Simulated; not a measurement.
# Sr2FCdO6, r2SCAN: a self-consistent calculation at fixed positions

Program: an electronic-structure code (development build), plane waves with its own PAW datasets. The cell is a known structure type with other elements put in, then strained and with its atoms displaced. It was generated, and needn't be a real material.

## Input

Lengths are in Å, energies in eV and positions fractional. Keys for the starting density, mixing and convergence are left out.

```yaml
crystal:
  lattice:
    - [-0.066196, 5.499218, -0.015141]
    - [5.46996, -0.066566, -0.024732]
    - [2.7176, 2.726486, -3.943217]
  atoms:
    - { symbol: Sr, position: [0.241595, 0.746396, 0.505002] }
    - { symbol: Sr, position: [0.756416, 0.255349, 0.488254] }
    - { symbol: F, position: [0.997825, 0.993389, 0.001469] }
    - { symbol: Cd, position: [0.496264, 0.495319, 0.004485] }
    - { symbol: O, position: [0.244178, 0.230499, 0.51815] }
    - { symbol: O, position: [0.748556, 0.760332, 0.490718] }
    - { symbol: O, position: [0.203476, 0.262676, 0.025083] }
    - { symbol: O, position: [0.797021, 0.729412, 0.984384] }
    - { symbol: O, position: [0.271056, 0.784415, 0.994786] }
    - { symbol: O, position: [0.718059, 0.207565, 0.023292] }
kpoints:
  mp_grid: { grid: [4, 4, 5], shift: [0.0, 0.0, 0.5] }
magnetization:
  spin_polarized: false
scf:
  occupations: { method: fermi_dirac, width: 0.0185 }
  lower_state_search: "off"
hamiltonian:
  pseudopotentials: { kind: paw }
  xc: r2scan
total_charge: -2
basis:
  ecutwfc: 500
```

## Result

- Free energy: -19570.1407 eV per cell, -1957.0141 eV per atom (its zero depends on the PAW datasets)
- Energy extrapolated to zero smearing: -19570.1369 eV per cell
- Valence electrons: 85
- k-points at the start of the run: 42
- Spin: not polarised

Electrons near each atom are the smooth valence density's integral over a sphere (radii in Å: Sr 1.40, F 0.96, Cd 1.40, O 0.95). The spheres may overlap, only waves up to 11 Å⁻¹ are summed, and the values aren't ionic charges.

| Atom | Electrons |
|---|---|
| Sr 1 | 8.16 |
| Sr 2 | 8.15 |
| F 3 | 6.58 |
| Cd 4 | 19.94 |
| O 5 | 5.65 |
| O 6 | 5.66 |
| O 7 | 5.68 |
| O 8 | 5.66 |
| O 9 | 5.65 |
| O 10 | 5.66 |

Long-wave Fourier components of the smooth valence density, as its integral over the cell times exp(-iG·r), in electrons:

| h k l | d, Å | Re | Im |
|---|---|---|---|
| 1 0 1 | 4.514 | -8.37 | 0.06 |
| 0 1 1 | 4.505 | -11.5 | 0.11 |
| 1 0 0 | 4.491 | -8.06 | -0.36 |
| 0 1 0 | 4.468 | -8.05 | -0.17 |
| 1 -1 0 | 3.925 | 18.6 | -0.79 |
| 0 0 1 | 3.923 | 19.4 | -1.36 |
| 1 1 1 | 3.831 | 18.9 | 0.71 |
| 1 -1 -1 | 2.778 | 16.3 | -0.61 |
| 1 -1 1 | 2.772 | 17.3 | -0.10 |
| 1 1 2 | 2.755 | 17.1 | 0.39 |
| 2 0 1 | 2.749 | 18.4 | 0.91 |
| 0 2 1 | 2.734 | 18.3 | 0.96 |
| 1 1 0 | 2.728 | 16.6 | 0.77 |
| 0 1 2 | 2.367 | -8.72 | 0.47 |

This state isn't known to be the ground state.
